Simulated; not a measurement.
# O2N4H8C2, a composed functional: a self-consistent calculation at fixed positions

Program: an electronic-structure code (development build), plane waves with its own PAW datasets. The cell matches entry 1566515 of the Crystallography Open Database, at 0.977 times its volume per atom.

## Input

Lengths are in Å, energies in eV and positions fractional. Keys for the starting density, mixing and convergence are left out.

```yaml
crystal:
  lattice:
    - [5.53406349, 0.0, 0.0]
    - [0.0, 5.53406349, 0.0]
    - [0.0, 0.0, 4.64908955]
  atoms:
    - { symbol: O, position: [0.0, 0.5, 0.59623] }
    - { symbol: O, position: [0.5, 0.0, 0.40377] }
    - { symbol: "N", position: [0.14477, 0.64477, 0.1785] }
    - { symbol: "N", position: [0.64477, 0.85523, 0.8215] }
    - { symbol: "N", position: [0.85523, 0.35523, 0.1785] }
    - { symbol: "N", position: [0.35523, 0.14477, 0.8215] }
    - { symbol: H, position: [0.2549, 0.7549, 0.2851] }
    - { symbol: H, position: [0.7549, 0.7451, 0.7149] }
    - { symbol: H, position: [0.7451, 0.2451, 0.2851] }
    - { symbol: H, position: [0.2451, 0.2549, 0.7149] }
    - { symbol: H, position: [0.1425, 0.6425, 0.9648] }
    - { symbol: H, position: [0.6425, 0.8575, 0.0352] }
    - { symbol: H, position: [0.8575, 0.3575, 0.9648] }
    - { symbol: H, position: [0.3575, 0.1425, 0.0352] }
    - { symbol: C, position: [0.0, 0.5, 0.32824] }
    - { symbol: C, position: [0.5, 0.0, 0.67176] }
kpoints:
  mp_grid: { grid: [3, 3, 4], shift: [0.0, 0.0, 0.0] }
magnetization:
  spin_polarized: false
scf:
  occupations: { method: cold, width: 0.141 }
  lower_state_search: "off"
hamiltonian:
  pseudopotentials: { kind: paw }
  xc:
    exchange: { pbe: { weight: 1.0, kappa: 0.564, mu: 0.2618 } }
    correlation: pbe
basis:
  ecutwfc: 420
```

## Result

- Free energy: -3311.8617 eV per cell, -206.9914 eV per atom (its zero depends on the PAW datasets)
- Energy extrapolated to zero smearing: -3311.8617 eV per cell
- Valence electrons: 48
- k-points at the start of the run: 9
- Spin: not polarised

Electrons near each atom are the smooth valence density's integral over a sphere (radii in Å: O 0.95, N 1.02, H 0.66, C 1.06). The spheres may overlap, only waves up to 11 Å⁻¹ are summed, and the values aren't ionic charges.

| Atom | Electrons |
|---|---|
| O 1 | 6.00 |
| O 2 | 6.00 |
| N 3 | 5.70 |
| N 4 | 5.70 |
| N 5 | 5.70 |
| N 6 | 5.70 |
| H 7 | 0.99 |
| H 8 | 0.99 |
| H 9 | 0.99 |
| H 10 | 0.99 |
| H 11 | 0.99 |
| H 12 | 0.99 |
| H 13 | 0.99 |
| H 14 | 0.99 |
| C 15 | 5.75 |
| C 16 | 5.75 |

Long-wave Fourier components of the smooth valence density, as its integral over the cell times exp(-iG·r), in electrons:

| h k l | d, Å | Re | Im |
|---|---|---|---|
| 0 0 1 | 4.649 | -1.83 | 0.00 |
| 1 1 0 | 3.913 | -22.5 | 0.00 |
| 1 -1 0 | 3.913 | -22.5 | 0.00 |
| 0 1 1 | 3.560 | 0.00 | 6.87 |
| 0 1 -1 | 3.560 | 0.00 | -6.87 |
| 1 0 1 | 3.560 | 0.00 | -6.87 |
| 1 0 -1 | 3.560 | 0.00 | 6.87 |
| 1 1 1 | 2.994 | 6.30 | -9.66 |
| 1 1 -1 | 2.994 | 6.30 | 9.66 |
| 1 -1 1 | 2.994 | 6.30 | 9.66 |
| 1 -1 -1 | 2.994 | 6.30 | -9.66 |
| 0 2 0 | 2.767 | 6.66 | 0.00 |
| 2 0 0 | 2.767 | 6.66 | 0.00 |
| 1 2 0 | 2.475 | -10.3 | 0.00 |

This state isn't known to be the ground state.
